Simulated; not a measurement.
# Hg2Pr2Rb2Se6, PBE: a self-consistent calculation at fixed positions

Program: an electronic-structure code (development build), plane waves with its own PAW datasets. The cell is a known structure type with other elements put in, then strained and with its atoms displaced. It was generated, and needn't be a real material.

## Input

Lengths are in Å, energies in eV and positions fractional. Keys for the starting density, mixing and convergence are left out.

```yaml
crystal:
  lattice:
    - [4.380331, -0.018398, -0.010579]
    - [2.223539, -7.880993, -0.013275]
    - [0.027417, -0.011409, -11.264762]
  atoms:
    - { symbol: Hg, position: [0.462676, 0.089822, 0.741557] }
    - { symbol: Hg, position: [0.543788, 0.893107, 0.249389] }
    - { symbol: Pr, position: [0.994343, 0.010597, 0.005501] }
    - { symbol: Pr, position: [0.014571, 0.988723, 0.494481] }
    - { symbol: Rb, position: [0.731935, 0.521429, 0.745124] }
    - { symbol: Rb, position: [0.263659, 0.489644, 0.252828] }
    - { symbol: Se, position: [0.399685, 0.249967, 0.953762] }
    - { symbol: Se, position: [0.61853, 0.745957, 0.445551] }
    - { symbol: Se, position: [0.609485, 0.756649, 0.050122] }
    - { symbol: Se, position: [0.384803, 0.267603, 0.546862] }
    - { symbol: Se, position: [0.068246, 0.879963, 0.750802] }
    - { symbol: Se, position: [0.948169, 0.113414, 0.249841] }
kpoints:
  mp_grid: { grid: [4, 3, 2], shift: [0.5, 0.0, 0.5] }
magnetization:
  spin_polarized: false
scf:
  occupations: { method: fermi_dirac }
  lower_state_search: "off"
hamiltonian:
  pseudopotentials: { kind: paw }
  xc: pbe
basis:
  ecutwfc: 420
```

## Result

- Free energy: -80858.3633 eV per cell, -6738.1969 eV per atom (its zero depends on the PAW datasets)
- Energy extrapolated to zero smearing: -80857.8291 eV per cell
- Valence electrons: 180
- k-points at the start of the run: 12
- Spin: not polarised

Electrons near each atom are the smooth valence density's integral over a sphere (radii in Å: Hg 1.40, Pr 1.40, Rb 1.40, Se 1.40). The spheres may overlap, only waves up to 11 Å⁻¹ are summed, and the values aren't ionic charges.

| Atom | Electrons |
|---|---|
| Hg 1 | 18.60 |
| Hg 2 | 18.71 |
| Pr 3 | 10.39 |
| Pr 4 | 10.37 |
| Rb 5 | 7.44 |
| Rb 6 | 7.45 |
| Se 7 | 15.02 |
| Se 8 | 15.11 |
| Se 9 | 15.08 |
| Se 10 | 14.98 |
| Se 11 | 15.04 |
| Se 12 | 15.08 |

Long-wave Fourier components of the smooth valence density, as its integral over the cell times exp(-iG·r), in electrons:

| h k l | d, Å | Re | Im |
|---|---|---|---|
| 0 0 1 | 11.265 | -1.09 | -1.91 |
| 0 1 0 | 7.872 | 57.9 | 2.68 |
| 0 1 1 | 6.458 | 19.6 | -1.35 |
| 0 1 -1 | 6.446 | -15.3 | -0.28 |
| 0 0 2 | 5.632 | -10.5 | -1.52 |
| 0 1 2 | 4.585 | -19.3 | -4.37 |
| 0 1 -2 | 4.576 | -16.1 | -2.34 |
| 1 1 0 | 4.229 | -20.8 | -0.45 |
| 1 0 0 | 4.211 | -30.7 | -0.33 |
| 1 1 1 | 3.966 | -20.2 | -0.03 |
| 1 1 -1 | 3.953 | 21.0 | -0.68 |
| 1 0 1 | 3.950 | 15.4 | 0.66 |
| 1 0 -1 | 3.939 | -16.3 | 2.35 |
| 0 2 0 | 3.936 | -12.1 | 3.65 |

This state isn't known to be the ground state.
